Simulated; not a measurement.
# Pd3Ti3Ge2Ga, PBE with spin-orbit coupling: a self-consistent calculation at fixed positions

Program: an electronic-structure code (development build), plane waves with its own PAW datasets. The cell is a crystal's, with a point defect. It was generated, and needn't be a real material.

## Input

Lengths are in Å, energies in eV and positions fractional. Keys for the starting density, mixing and convergence are left out.

```yaml
crystal:
  lattice:
    - [6.6368, -0.004015, 0.007444]
    - [-3.321877, 5.74277, -0.009342]
    - [0.004171, -0.003636, 3.723815]
  atoms:
    - { symbol: Pd, position: [0.221355, 0.980809, 0.541332] }
    - { symbol: Pd, position: [0.758318, 0.729953, 0.506596] }
    - { symbol: Pd, position: [0.962281, 0.262547, 0.536165] }
    - { symbol: Ti, position: [0.573049, 0.99871, 0.025569] }
    - { symbol: Ti, position: [0.400421, 0.40513, 0.957206] }
    - { symbol: Ti, position: [0.990355, 0.575595, 0.010382] }
    - { symbol: Ge, position: [0.324385, 0.646064, 0.513716] }
    - { symbol: Ge, position: [0.652895, 0.329971, 0.492257] }
    - { symbol: Ga, position: [0.028535, 0.024322, 0.014789] }
kpoints:
  mp_grid: { grid: [3, 3, 5], shift: [0.0, 0.0, 0.5] }
magnetization:
  noncollinear: true
  spin_orbit: true
scf:
  occupations: { method: fermi_dirac, width: 0.0932 }
hamiltonian:
  pseudopotentials: { kind: paw_fr }
  xc: pbe
basis:
  ecutwfc: 420
```

## Result

- Free energy: -40802.3159 eV per cell, -4533.5907 eV per atom (its zero depends on the PAW datasets)
- Energy extrapolated to zero smearing: -40802.2297 eV per cell
- Valence electrons: 131
- k-points at the start of the run: 23
- Spin: spinor wavefunctions, with every site's spin moment under 0.01 μB

Electrons near each atom are the smooth valence density's integral over a sphere (radii in Å: Pd 1.40, Ti 1.40, Ge 1.40, Ga 1.40). The spheres may overlap, only waves up to 11 Å⁻¹ are summed, and the values aren't ionic charges.

| Atom | Electrons |
|---|---|
| Pd 1 | 17.59 |
| Pd 2 | 17.48 |
| Pd 3 | 17.61 |
| Ti 4 | 10.68 |
| Ti 5 | 10.91 |
| Ti 6 | 10.82 |
| Ge 7 | 13.31 |
| Ge 8 | 13.54 |
| Ga 9 | 12.63 |

Long-wave Fourier components of the smooth valence density, as its integral over the cell times exp(-iG·r), in electrons:

| h k l | d, Å | Re | Im |
|---|---|---|---|
| 1 -1 0 | 5.749 | 4.59 | -4.16 |
| 1 0 0 | 5.743 | 10.5 | 0.14 |
| 0 1 0 | 5.741 | 3.03 | -1.94 |
| 0 0 1 | 3.724 | -26.1 | 6.91 |
| 2 -1 0 | 3.318 | 5.86 | 3.87 |
| 1 -2 0 | 3.317 | 4.28 | -15.3 |
| 1 1 0 | 3.314 | 11.0 | -11.5 |
| 1 -1 1 | 3.130 | 2.89 | 4.40 |
| 0 1 -1 | 3.127 | 3.61 | -2.03 |
| 1 0 1 | 3.126 | 4.79 | -3.59 |
| 1 0 -1 | 3.123 | -4.56 | -6.00 |
| 0 1 1 | 3.121 | 7.53 | -3.62 |
| 1 -1 -1 | 3.121 | 3.69 | -0.27 |
| 2 -2 0 | 2.874 | 2.04 | -11.4 |

This state isn't known to be the ground state.
